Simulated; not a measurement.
# TaS2, a composed functional: a self-consistent calculation at fixed positions

Program: an electronic-structure code (development build), plane waves with its own PAW datasets. The cell matches entry 9009134 of the Crystallography Open Database, at 1.040 times its volume per atom.

## Input

Lengths are in Å, energies in eV and positions fractional. Keys for the starting density, mixing and convergence are left out.

```yaml
crystal:
  lattice:
    - [1.68213286, 0.97117839, 6.17795718]
    - [-1.68213286, 0.97117839, 6.17795718]
    - [0.0, -1.94235678, 6.17795718]
  atoms:
    - { symbol: Ta, position: [0.0, 0.0, 0.0] }
    - { symbol: S, position: [0.25, 0.25, 0.25] }
    - { symbol: S, position: [0.75, 0.75, 0.75] }
kpoints:
  mp_grid: { grid: [6, 6, 6], shift: [0.5, 0.5, 0.5] }
magnetization:
  spin_polarized: false
scf:
  occupations: { method: fermi_dirac }
  lower_state_search: "off"
hamiltonian:
  pseudopotentials: { kind: paw }
  xc: { exchange: rpbe, correlation: lyp }
basis:
  ecutwfc: 420
```

## Result

- Free energy: -11748.7067 eV per cell, -3916.2356 eV per atom (its zero depends on the PAW datasets)
- Energy extrapolated to zero smearing: -11748.6723 eV per cell
- Valence electrons: 25
- k-points at the start of the run: 28
- Spin: not polarised

Electrons near each atom are the smooth valence density's integral over a sphere (radii in Å: Ta 1.40, S 1.32). The spheres may overlap, only waves up to 11 Å⁻¹ are summed, and the values aren't ionic charges.

| Atom | Electrons |
|---|---|
| Ta 1 | 11.27 |
| S 2 | 5.50 |
| S 3 | 5.50 |

Long-wave Fourier components of the smooth valence density, as its integral over the cell times exp(-iG·r), in electrons:

| h k l | d, Å | Re | Im |
|---|---|---|---|
| 1 1 1 | 6.178 | 10.7 | 0.00 |
| 2 2 2 | 3.089 | 1.15 | 0.00 |
| 1 0 0 | 2.878 | 6.21 | 0.00 |
| 0 1 0 | 2.878 | 6.21 | 0.00 |
| 0 0 1 | 2.878 | 6.21 | 0.00 |
| 0 1 1 | 2.779 | 1.32 | 0.00 |
| 1 0 1 | 2.779 | 1.32 | 0.00 |
| 1 1 0 | 2.779 | 1.32 | 0.00 |
| 1 2 1 | 2.466 | 8.51 | 0.00 |
| 2 1 1 | 2.466 | 8.51 | 0.00 |
| 1 1 2 | 2.466 | 8.51 | 0.00 |
| 2 1 2 | 2.291 | 4.33 | 0.00 |
| 1 2 2 | 2.291 | 4.33 | 0.00 |
| 2 2 1 | 2.291 | 4.33 | 0.00 |

This state isn't known to be the ground state.
